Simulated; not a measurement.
# MoGe2, r2SCAN: a self-consistent calculation at fixed positions

Program: an electronic-structure code (development build), plane waves with its own PAW datasets. The cell is a known structure type with other elements put in, at an estimated volume. It was generated, and needn't be a real material.

## Input

Lengths are in Å, energies in eV and positions fractional. Keys for the starting density, mixing and convergence are left out.

```yaml
crystal:
  lattice:
    - [0.0, 3.300446, 0.0]
    - [3.300446, 0.0, 0.0]
    - [1.650223, 1.650223, -4.433732]
  atoms:
    - { symbol: Mo, position: [0.0, 0.0, 0.0] }
    - { symbol: Ge, position: [0.333, 0.333, 0.334] }
    - { symbol: Ge, position: [0.667, 0.667, 0.666] }
kpoints:
  mp_grid: { grid: [6, 6, 4], shift: [0.5, 0.5, 0.0] }
magnetization:
  spin_polarized: false
scf:
  occupations: { method: fermi_dirac }
  lower_state_search: "off"
hamiltonian:
  pseudopotentials: { kind: paw }
  xc: r2scan
basis:
  ecutwfc: 500
```

## Result

- Free energy: -13573.3645 eV per cell, -4524.4548 eV per atom (its zero depends on the PAW datasets)
- Energy extrapolated to zero smearing: -13573.3457 eV per cell
- Valence electrons: 42
- k-points at the start of the run: 45
- Spin: not polarised

Electrons near each atom are the smooth valence density's integral over a sphere (radii in Å: Mo 1.40, Ge 1.40). The spheres may overlap, only waves up to 11 Å⁻¹ are summed, and the values aren't ionic charges.

| Atom | Electrons |
|---|---|
| Mo 1 | 12.58 |
| Ge 2 | 13.06 |
| Ge 3 | 13.06 |

Long-wave Fourier components of the smooth valence density, as its integral over the cell times exp(-iG·r), in electrons:

| h k l | d, Å | Re | Im |
|---|---|---|---|
| 0 0 1 | 4.434 | -1.13 | 0.00 |
| 0 1 0 | 3.093 | -1.85 | 0.00 |
| 0 1 1 | 3.093 | -1.85 | 0.00 |
| 1 0 0 | 3.093 | -1.85 | 0.00 |
| 1 0 1 | 3.093 | -1.85 | 0.00 |
| 1 1 1 | 2.334 | 21.9 | 0.00 |
| 1 -1 0 | 2.334 | 21.9 | 0.00 |
| 0 0 2 | 2.217 | -2.73 | 0.00 |
| 0 1 2 | 2.202 | 20.8 | 0.00 |
| 0 1 -1 | 2.202 | 20.8 | 0.00 |
| 1 0 2 | 2.202 | 20.8 | 0.00 |
| 1 0 -1 | 2.202 | 20.8 | 0.00 |
| 1 1 0 | 2.065 | -2.98 | 0.00 |
| 1 1 2 | 2.065 | -2.98 | 0.00 |

This state isn't known to be the ground state.
